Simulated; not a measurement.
# B2Rb6Ge4, a composed functional: a self-consistent calculation at fixed positions

Program: an electronic-structure code (development build), plane waves with its own PAW datasets. The cell is a known structure type with other elements put in, at an estimated volume. It was generated, and needn't be a real material.

## Input

Lengths are in Å, energies in eV and positions fractional. Keys for the starting density, mixing and convergence are left out.

```yaml
crystal:
  lattice:
    - [4.711049, 4.560817, 0.0]
    - [4.711049, -4.560817, 0.0]
    - [3.264446, 0.0, -8.717244]
  atoms:
    - { symbol: B, position: [0.2147, 0.7853, 0.75] }
    - { symbol: B, position: [0.7853, 0.2147, 0.25] }
    - { symbol: Rb, position: [0.15627, 0.84373, 0.25] }
    - { symbol: Rb, position: [0.84373, 0.15627, 0.75] }
    - { symbol: Ge, position: [0.09941, 0.65795, 0.64484] }
    - { symbol: Ge, position: [0.34205, 0.90059, 0.85516] }
    - { symbol: Ge, position: [0.90059, 0.34205, 0.35516] }
    - { symbol: Ge, position: [0.65795, 0.09941, 0.14484] }
    - { symbol: Rb, position: [0.34199, 0.24225, 0.4823] }
    - { symbol: Rb, position: [0.75775, 0.65801, 0.0177] }
    - { symbol: Rb, position: [0.65801, 0.75775, 0.5177] }
    - { symbol: Rb, position: [0.24225, 0.34199, 0.9823] }
kpoints:
  mp_grid: { grid: [3, 3, 2], shift: [0.5, 0.5, 0.0] }
magnetization:
  spin_polarized: false
scf:
  occupations: { method: fermi_dirac }
  lower_state_search: "off"
hamiltonian:
  pseudopotentials: { kind: paw }
  xc: { exchange: r2scan, correlation: pbe }
basis:
  ecutwfc: 500
```

## Result

- Free energy: -37184.8794 eV per cell, -3098.7399 eV per atom (its zero depends on the PAW datasets)
- Energy extrapolated to zero smearing: -37184.7084 eV per cell
- Valence electrons: 116
- k-points at the start of the run: 8
- Spin: not polarised

Electrons near each atom are the smooth valence density's integral over a sphere (radii in Å: B 1.15, Rb 1.40, Ge 1.40). The spheres may overlap, only waves up to 11 Å⁻¹ are summed, and the values aren't ionic charges.

| Atom | Electrons |
|---|---|
| B 1 | 3.38 |
| B 2 | 3.38 |
| Rb 3 | 7.48 |
| Rb 4 | 7.48 |
| Ge 5 | 13.29 |
| Ge 6 | 13.29 |
| Ge 7 | 13.29 |
| Ge 8 | 13.29 |
| Rb 9 | 7.50 |
| Rb 10 | 7.50 |
| Rb 11 | 7.50 |
| Rb 12 | 7.50 |

Long-wave Fourier components of the smooth valence density, as its integral over the cell times exp(-iG·r), in electrons:

| h k l | d, Å | Re | Im |
|---|---|---|---|
| 0 1 0 | 6.342 | 8.89 | 0.00 |
| 1 0 0 | 6.342 | 8.89 | 0.00 |
| 0 1 1 | 5.882 | -9.08 | 0.00 |
| 1 0 1 | 5.882 | 9.08 | 0.00 |
| 1 0 -1 | 4.606 | -33.7 | 0.00 |
| 0 1 -1 | 4.606 | 33.7 | 0.00 |
| 1 -1 0 | 4.561 | -33.2 | 0.00 |
| 1 1 0 | 4.412 | -2.49 | 0.00 |
| 0 0 2 | 4.359 | -4.27 | 0.00 |
| 0 1 2 | 4.108 | -4.09 | 0.00 |
| 1 0 2 | 4.108 | -4.09 | 0.00 |
| 1 -1 -1 | 4.041 | -2.67 | 0.00 |
| 1 -1 1 | 4.041 | 2.67 | 0.00 |
| 1 1 2 | 3.848 | 6.69 | 0.00 |

This state isn't known to be the ground state.
